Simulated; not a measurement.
# Pr4, PBE: a self-consistent calculation at fixed positions

Program: an electronic-structure code (development build), plane waves with its own PAW datasets. The cell matches entry 9008527 of the Crystallography Open Database, at 0.995 times its volume per atom.

## Input

Lengths are in Å, energies in eV and positions fractional. Keys for the starting density, mixing and convergence are left out.

```yaml
crystal:
  lattice:
    - [3.66667, 0.0, 0.0]
    - [-1.833335, 3.175431, 0.0]
    - [0.0, 0.0, 11.816612]
  atoms:
    - { symbol: Pr, position: [0.0, 0.0, 0.0] }
    - { symbol: Pr, position: [0.0, 0.0, 0.5] }
    - { symbol: Pr, position: [0.33333, 0.66667, 0.75] }
    - { symbol: Pr, position: [0.66666, 0.33333, 0.25] }
kpoints:
  mp_grid: { grid: [6, 6, 2], shift: [0.0, 0.0, 0.5] }
magnetization:
  spin_polarized: false
scf:
  occupations: { method: fermi_dirac }
  lower_state_search: "off"
hamiltonian:
  pseudopotentials: { kind: paw }
  xc: pbe
basis:
  ecutwfc: 420
```

## Result

- Free energy: -27736.0067 eV per cell, -6934.0017 eV per atom (its zero depends on the PAW datasets)
- Energy extrapolated to zero smearing: -27735.2582 eV per cell
- Valence electrons: 52
- k-points at the start of the run: 7
- Spin: not polarised

Electrons near each atom are the smooth valence density's integral over a sphere (radii in Å: Pr 1.40). The spheres may overlap, only waves up to 11 Å⁻¹ are summed, and the values aren't ionic charges.

| Atom | Electrons |
|---|---|
| Pr 1 | 10.46 |
| Pr 2 | 10.46 |
| Pr 3 | 10.45 |
| Pr 4 | 10.45 |

Long-wave Fourier components of the smooth valence density, as its integral over the cell times exp(-iG·r), in electrons:

| h k l | d, Å | Re | Im |
|---|---|---|---|
| 0 1 0 | 3.175 | 6.00 | 0.00 |
| 1 0 0 | 3.175 | 6.00 | 0.00 |
| 1 -1 0 | 3.175 | 6.00 | 0.00 |
| 0 1 1 | 3.067 | -9.90 | 0.00 |
| 0 1 -1 | 3.067 | 9.90 | 0.00 |
| 1 0 1 | 3.067 | 9.90 | 0.00 |
| 1 0 -1 | 3.067 | -9.90 | 0.00 |
| 1 -1 1 | 3.067 | -9.90 | 0.00 |
| 1 -1 -1 | 3.067 | 9.90 | 0.00 |
| 0 0 4 | 2.954 | 21.7 | 0.00 |
| 1 0 2 | 2.797 | 15.0 | 0.00 |
| 1 0 -2 | 2.797 | 15.0 | 0.00 |
| 1 -1 2 | 2.797 | 15.0 | 0.00 |
| 1 -1 -2 | 2.797 | 15.0 | 0.00 |

This state isn't known to be the ground state.
